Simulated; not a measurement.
# YCs3H6, r2SCAN: a self-consistent calculation at fixed positions

Program: an electronic-structure code (development build), plane waves with its own PAW datasets. The cell is a known structure type with other elements put in, at an estimated volume. It was generated, and needn't be a real material.

## Input

Lengths are in Å, energies in eV and positions fractional. Keys for the starting density, mixing and convergence are left out.

```yaml
crystal:
  lattice:
    - [0.0, 6.65935, 0.0]
    - [6.65935, 0.0, 0.0]
    - [3.329675, 3.329675, -4.726302]
  atoms:
    - { symbol: "Y", position: [0.0, 0.0, 0.0] }
    - { symbol: Cs, position: [0.5, 0.5, 0.0] }
    - { symbol: H, position: [0.0, 0.29, 0.0] }
    - { symbol: H, position: [0.29, 0.0, 0.0] }
    - { symbol: H, position: [0.0, 0.71, 0.0] }
    - { symbol: H, position: [0.71, 0.0, 0.0] }
    - { symbol: H, position: [0.21, 0.21, 0.58] }
    - { symbol: H, position: [0.79, 0.79, 0.42] }
    - { symbol: Cs, position: [0.75, 0.25, 0.5] }
    - { symbol: Cs, position: [0.25, 0.75, 0.5] }
kpoints:
  mp_grid: { grid: [4, 4, 4], shift: [0.0, 0.0, 0.0] }
magnetization:
  spin_polarized: false
scf:
  occupations: { method: fermi_dirac }
  lower_state_search: "off"
hamiltonian:
  pseudopotentials: { kind: paw }
  xc: r2scan
basis:
  ecutwfc: 500
```

## Result

- Free energy: -21014.9244 eV per cell, -2101.4924 eV per atom (its zero depends on the PAW datasets)
- Energy extrapolated to zero smearing: -21014.9244 eV per cell
- Valence electrons: 44
- k-points at the start of the run: 13
- Spin: not polarised

Electrons near each atom are the smooth valence density's integral over a sphere (radii in Å: Y 1.40, Cs 1.40, H 0.66). The spheres may overlap, only waves up to 11 Å⁻¹ are summed, and the values aren't ionic charges.

| Atom | Electrons |
|---|---|
| Y 1 | 9.10 |
| Cs 2 | 6.69 |
| H 3 | 0.71 |
| H 4 | 0.71 |
| H 5 | 0.71 |
| H 6 | 0.71 |
| H 7 | 0.69 |
| H 8 | 0.69 |
| Cs 9 | 6.71 |
| Cs 10 | 6.71 |

Long-wave Fourier components of the smooth valence density, as its integral over the cell times exp(-iG·r), in electrons:

| h k l | d, Å | Re | Im |
|---|---|---|---|
| 0 1 0 | 5.444 | 4.30 | 0.00 |
| 0 1 1 | 5.444 | 4.30 | 0.00 |
| 1 0 0 | 5.444 | 4.30 | 0.00 |
| 1 0 1 | 5.444 | 4.30 | 0.00 |
| 0 0 1 | 4.726 | 4.56 | 0.00 |
| 1 1 1 | 4.709 | 3.05 | 0.00 |
| 1 -1 0 | 4.709 | 3.05 | 0.00 |
| 1 1 0 | 3.336 | 14.1 | 0.00 |
| 1 1 2 | 3.336 | 14.1 | 0.00 |
| 1 -1 1 | 3.336 | 14.1 | 0.00 |
| 1 -1 -1 | 3.336 | 14.1 | 0.00 |
| 0 2 1 | 3.330 | 18.9 | 0.00 |
| 2 0 1 | 3.330 | 18.9 | 0.00 |
| 0 1 2 | 2.848 | 2.46 | 0.00 |

This state isn't known to be the ground state.
